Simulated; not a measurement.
# PdPtF6, r2SCAN: a self-consistent calculation at fixed positions

Program: an electronic-structure code (development build), plane waves with its own PAW datasets. The cell is disordered. It was generated, and needn't be a real material.

## Input

Lengths are in Å, energies in eV and positions fractional. Keys for the starting density, mixing and convergence are left out.

```yaml
crystal:
  lattice:
    - [4.534075, -0.190661, -0.473303]
    - [0.393038, 4.675084, -0.845177]
    - [1.605983, -0.337483, 5.089089]
  atoms:
    - { symbol: Pd, position: [0.818037, 0.906378, 0.279519] }
    - { symbol: Pt, position: [0.346682, 0.425163, 0.264737] }
    - { symbol: F, position: [0.297418, 0.345782, 0.739267] }
    - { symbol: F, position: [0.881776, 0.39197, 0.960102] }
    - { symbol: F, position: [0.716793, 0.422666, 0.597881] }
    - { symbol: F, position: [0.255197, 0.95876, 0.529793] }
    - { symbol: F, position: [0.005987, 0.696143, 0.765243] }
    - { symbol: F, position: [0.239947, 0.008916, 0.907978] }
kpoints:
  mp_grid: { grid: [4, 4, 4], shift: [0.5, 0.5, 0.0] }
magnetization:
  spin_polarized: false
scf:
  occupations: { method: fermi_dirac }
  lower_state_search: "off"
hamiltonian:
  pseudopotentials: { kind: paw }
  xc: r2scan
basis:
  ecutwfc: 500
```

## Result

- Free energy: -24358.9071 eV per cell, -3044.8634 eV per atom (its zero depends on the PAW datasets)
- Energy extrapolated to zero smearing: -24358.6494 eV per cell
- Valence electrons: 78
- k-points at the start of the run: 32
- Spin: not polarised

Electrons near each atom are the smooth valence density's integral over a sphere (radii in Å: Pd 1.40, Pt 1.40, F 0.96). The spheres may overlap, only waves up to 11 Å⁻¹ are summed, and the values aren't ionic charges.

| Atom | Electrons |
|---|---|
| Pd 1 | 16.56 |
| Pt 2 | 16.19 |
| F 3 | 6.45 |
| F 4 | 6.49 |
| F 5 | 6.48 |
| F 6 | 6.52 |
| F 7 | 6.45 |
| F 8 | 6.48 |

Long-wave Fourier components of the smooth valence density, as the integral over the cell of the density times exp(-iG·r), in electrons:

| h k l | d, Å | Re | Im |
|---|---|---|---|
| 0 0 1 | 5.105 | -3.90 | -6.68 |
| 0 1 0 | 4.639 | -4.17 | -3.15 |
| 1 0 0 | 4.443 | 5.88 | -6.52 |
| 0 1 -1 | 3.892 | -5.09 | 1.64 |
| 1 0 1 | 3.789 | 13.4 | 5.60 |
| 1 1 0 | 3.393 | -1.39 | 12.6 |
| 0 1 1 | 3.106 | 1.34 | -7.43 |
| 1 -1 0 | 3.052 | 14.8 | -8.25 |
| 1 -1 1 | 3.050 | 16.3 | -15.9 |
| 1 0 -1 | 3.037 | -1.27 | -6.42 |
| 1 1 1 | 2.832 | 14.8 | -6.21 |
| 1 1 -1 | 2.819 | -23.4 | -1.43 |
| 0 0 2 | 2.552 | -15.6 | 6.09 |
| 0 1 -2 | 2.482 | 8.57 | -10.5 |

This state isn't known to be the ground state.
